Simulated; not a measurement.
# Ir2Sn8Li2, revPBE with spin-orbit coupling: a self-consistent calculation at fixed positions

Program: an electronic-structure code (development build), plane waves with its own PAW datasets. The cell is strained, with displaced atoms. It was generated, and needn't be a real material.

## Input

Lengths are in Å, energies in eV and positions fractional. Keys for the starting density, mixing and convergence are left out.

```yaml
crystal:
  lattice:
    - [0.050086, 6.490861, 0.024115]
    - [6.58855, 0.050086, -0.110992]
    - [3.414752, 3.249739, -5.61995]
  atoms:
    - { symbol: Ir, position: [0.249622, 0.253191, 0.476383] }
    - { symbol: Ir, position: [0.757168, 0.745632, 0.524122] }
    - { symbol: Sn, position: [0.721563, 0.545368, 0.247701] }
    - { symbol: Sn, position: [0.526993, 0.025686, 0.270275] }
    - { symbol: Sn, position: [0.004611, 0.172189, 0.28838] }
    - { symbol: Sn, position: [0.166507, 0.715762, 0.279737] }
    - { symbol: Sn, position: [0.77922, 0.314553, 0.766733] }
    - { symbol: Sn, position: [0.958838, 0.795227, 0.729641] }
    - { symbol: Sn, position: [0.488001, 0.00226, 0.726811] }
    - { symbol: Sn, position: [0.316453, 0.499363, 0.704952] }
    - { symbol: Li, position: [0.001371, 0.997219, 0.998564] }
    - { symbol: Li, position: [0.520738, 0.513182, 0.961217] }
kpoints:
  mp_grid: { grid: [3, 3, 3], shift: [0.0, 0.0, 0.0] }
magnetization:
  noncollinear: true
  spin_orbit: true
scf:
  occupations: { method: fermi_dirac }
hamiltonian:
  pseudopotentials: { kind: paw_fr }
  xc: revpbe
basis:
  ecutwfc: 420
```

## Result

- Free energy: -72624.1916 eV per cell, -6052.0160 eV per atom (its zero depends on the PAW datasets)
- Energy extrapolated to zero smearing: -72624.1536 eV per cell
- Valence electrons: 152
- k-points at the start of the run: 14
- Spin: spinor wavefunctions, with every site's spin moment under 0.01 μB

Electrons near each atom are the smooth valence density's integral over a sphere (radii in Å: Ir 1.40, Sn 1.40, Li 1.40). The spheres may overlap, only waves up to 11 Å⁻¹ are summed, and the values aren't ionic charges.

| Atom | Electrons |
|---|---|
| Ir 1 | 15.94 |
| Ir 2 | 16.41 |
| Sn 3 | 12.29 |
| Sn 4 | 12.35 |
| Sn 5 | 12.43 |
| Sn 6 | 12.40 |
| Sn 7 | 12.42 |
| Sn 8 | 12.48 |
| Sn 9 | 12.29 |
| Sn 10 | 12.30 |
| Li 11 | 2.94 |
| Li 12 | 3.18 |

Long-wave Fourier components of the smooth valence density, as its integral over the cell times exp(-iG·r), in electrons:

| h k l | d, Å | Re | Im |
|---|---|---|---|
| 0 1 1 | 5.756 | -3.09 | -6.33 |
| 1 0 0 | 5.628 | 1.69 | 6.16 |
| 1 0 1 | 5.590 | -5.74 | -0.69 |
| 0 1 0 | 5.587 | 1.27 | 2.97 |
| 0 0 1 | 5.574 | -35.1 | 0.56 |
| 1 1 1 | 4.659 | 8.11 | -3.22 |
| 1 -1 0 | 4.587 | 9.28 | -7.04 |
| 1 1 2 | 3.607 | -12.5 | 2.83 |
| 1 -1 -1 | 3.594 | -18.1 | -2.64 |
| 1 1 0 | 3.542 | -15.4 | 3.72 |
| 1 -1 1 | 3.492 | -18.4 | -2.39 |
| 0 2 1 | 3.292 | -5.03 | 3.87 |
| 0 1 2 | 3.284 | 8.92 | 1.46 |
| 2 0 1 | 3.245 | -7.40 | -3.25 |

This state isn't known to be the ground state.
